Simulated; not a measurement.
# Zn4Gd2, r2SCAN: a self-consistent calculation at fixed positions

Program: an electronic-structure code (development build), plane waves with its own PAW datasets. The cell is a known structure type with other elements put in, then strained and with its atoms displaced. It was generated, and needn't be a real material.

## Input

Lengths are in Å, energies in eV and positions fractional. Keys for the starting density, mixing and convergence are left out.

```yaml
crystal:
  lattice:
    - [-0.185609, 4.292647, 4.333794]
    - [4.157372, -0.053087, 4.201271]
    - [4.120691, 4.123443, -0.016405]
  atoms:
    - { symbol: Zn, position: [0.635907, 0.574223, 0.676213] }
    - { symbol: Zn, position: [0.15789, 0.633392, 0.557072] }
    - { symbol: Zn, position: [0.607331, 0.640307, 0.142835] }
    - { symbol: Zn, position: [0.633463, 0.181151, 0.596867] }
    - { symbol: Gd, position: [0.993108, 0.939122, 0.071694] }
    - { symbol: Gd, position: [0.186169, 0.189111, 0.289869] }
kpoints:
  mp_grid: { grid: [4, 4, 4], shift: [0.5, 0.5, 0.5] }
magnetization:
  spin_polarized: false
scf:
  occupations: { method: fermi_dirac }
  lower_state_search: standard
hamiltonian:
  pseudopotentials: { kind: paw }
  xc: r2scan
basis:
  ecutwfc: 500
```

## Result

- Free energy: -31979.3407 eV per cell, -5329.8901 eV per atom (its zero depends on the PAW datasets)
- Energy extrapolated to zero smearing: -31979.2104 eV per cell
- Valence electrons: 84
- k-points at the start of the run: 32
- Spin: not polarised

Electrons near each atom are the smooth valence density's integral over a sphere (radii in Å: Zn 1.40, Gd 1.40). The spheres may overlap, only waves up to 11 Å⁻¹ are summed, and the values aren't ionic charges.

| Atom | Electrons |
|---|---|
| Zn 1 | 11.03 |
| Zn 2 | 11.14 |
| Zn 3 | 11.09 |
| Zn 4 | 11.10 |
| Gd 5 | 15.79 |
| Gd 6 | 15.81 |

Long-wave Fourier components of the smooth valence density, as its integral over the cell times exp(-iG·r), in electrons:

| h k l | d, Å | Re | Im |
|---|---|---|---|
| 1 0 0 | 5.092 | 3.77 | 0.81 |
| 0 1 0 | 4.886 | 0.06 | 3.12 |
| 0 0 1 | 4.828 | -7.14 | -9.17 |
| 1 1 1 | 4.803 | -8.02 | -1.92 |
| 1 1 0 | 4.273 | 11.8 | -4.76 |
| 1 0 1 | 4.229 | -5.73 | -6.70 |
| 0 1 1 | 4.226 | 7.45 | -2.36 |
| 1 -1 0 | 3.070 | 20.4 | -6.07 |
| 1 0 -1 | 3.057 | 19.2 | 14.9 |
| 2 1 1 | 3.045 | 16.6 | 7.98 |
| 0 1 -1 | 2.967 | 13.9 | 19.2 |
| 1 2 1 | 2.955 | 17.4 | 13.7 |
| 1 1 2 | 2.915 | 18.3 | 7.37 |
| 2 1 0 | 2.628 | 8.94 | 20.3 |

This state isn't known to be the ground state.
